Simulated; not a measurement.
# Ni2FeC6N6H, PBE: a self-consistent calculation at fixed positions

Program: an electronic-structure code (development build), plane waves with its own PAW datasets. The cell is a crystal's, with a point defect. It was generated, and needn't be a real material. It carries a charge of -1 e.

## Input

Lengths are in Å, energies in eV and positions fractional. Keys for the starting density, mixing and convergence are left out.

```yaml
crystal:
  lattice:
    - [0.032009, 5.24804, 5.252799]
    - [4.911234, 0.066185, 5.218622]
    - [4.891525, 5.194155, 0.085894]
  symmetry: { detect: false, time_reversal: true }
  atoms:
    - { symbol: Ni, position: [0.495268, 0.500264, 0.509673], spin: 2.0 }
    - { symbol: Ni, position: [0.254575, 0.242328, 0.264721], spin: 2.0 }
    - { symbol: Fe, position: [0.997942, 0.005235, 0.003796], spin: 4.0 }
    - { symbol: C, position: [0.810352, 0.18808, 0.1892] }
    - { symbol: C, position: [0.812461, 0.191623, 0.804805] }
    - { symbol: C, position: [0.188449, 0.812494, 0.806441] }
    - { symbol: C, position: [0.193974, 0.810632, 0.194947] }
    - { symbol: C, position: [0.810018, 0.805628, 0.186611] }
    - { symbol: C, position: [0.186712, 0.187252, 0.813892] }
    - { symbol: "N", position: [0.686898, 0.310695, 0.306868] }
    - { symbol: "N", position: [0.682355, 0.314575, 0.698814] }
    - { symbol: "N", position: [0.310293, 0.684769, 0.694417] }
    - { symbol: "N", position: [0.310129, 0.694595, 0.311678] }
    - { symbol: "N", position: [0.692651, 0.698214, 0.299581] }
    - { symbol: "N", position: [0.31615, 0.301888, 0.69279] }
    - { symbol: H, position: [0.717748, 0.886742, 0.728205] }
kpoints:
  mp_grid: { grid: [3, 3, 3], shift: [0.5, 0.5, 0.0] }
magnetization:
  spin_polarized: true
scf:
  occupations: { method: fermi_dirac, width: 0.0295 }
  lower_state_search: standard
hamiltonian:
  pseudopotentials: { kind: paw }
  xc: pbe
total_charge: -1
basis:
  ecutwfc: 420
```

## Result

- Free energy: -19969.8994 eV per cell, -1248.1187 eV per atom (its zero depends on the PAW datasets)
- Energy extrapolated to zero smearing: -19969.8733 eV per cell
- Valence electrons: 108
- k-points at the start of the run: 14
- Spin: collinear
- Total spin moment of the cell: about 1.6 μB

Electrons near each atom are the smooth valence density's integral over a sphere (radii in Å: Ni 1.38, Fe 1.40, C 1.06, N 1.02, H 0.66). The spheres may overlap, only waves up to 11 Å⁻¹ are summed, and the values aren't ionic charges. The spin moments are the program's own, from other spheres that don't overlap.

| Atom | Electrons | Spin moment, μB |
|---|---|---|
| Ni 1 | 18.61 | 1.30 |
| Ni 2 | 16.70 | -1.13 |
| Fe 3 | 17.21 | 0.03 |
| C 4 | 4.70 | 0.00 |
| C 5 | 4.34 | 0.00 |
| C 6 | 4.62 | 0.00 |
| C 7 | 4.41 | 0.00 |
| C 8 | 4.58 | 0.00 |
| C 9 | 4.24 | 0.00 |
| N 10 | 5.38 | 0.03 |
| N 11 | 5.22 | 0.05 |
| N 12 | 5.44 | 0.03 |
| N 13 | 5.26 | 0.04 |
| N 14 | 5.34 | 0.04 |
| N 15 | 5.13 | 0.05 |
| H 16 | 0.46 | 0.84 |

Long-wave Fourier components of the smooth valence density, as the integral over the cell of the density times exp(-iG·r), in electrons:

| h k l | d, Å | Re | Im |
|---|---|---|---|
| 1 1 1 | 5.937 | -3.80 | 15.5 |
| 1 0 0 | 5.886 | -5.30 | -15.8 |
| 0 1 0 | 5.840 | -2.60 | -16.1 |
| 0 0 1 | 5.809 | -5.31 | -14.7 |
| 1 1 0 | 5.191 | 32.9 | 0.39 |
| 1 0 1 | 5.187 | 33.0 | 1.35 |
| 0 1 1 | 4.885 | 32.4 | -0.91 |
| 2 1 1 | 3.712 | 36.7 | -1.54 |
| 0 1 -1 | 3.628 | 35.4 | 2.35 |
| 1 2 1 | 3.576 | 35.4 | -3.58 |
| 1 1 2 | 3.560 | 35.3 | -4.23 |
| 1 -1 0 | 3.552 | 36.1 | 0.00 |
| 1 0 -1 | 3.540 | 35.9 | 3.27 |
| 2 2 1 | 3.142 | -2.03 | -14.9 |

This state isn't known to be the ground state.
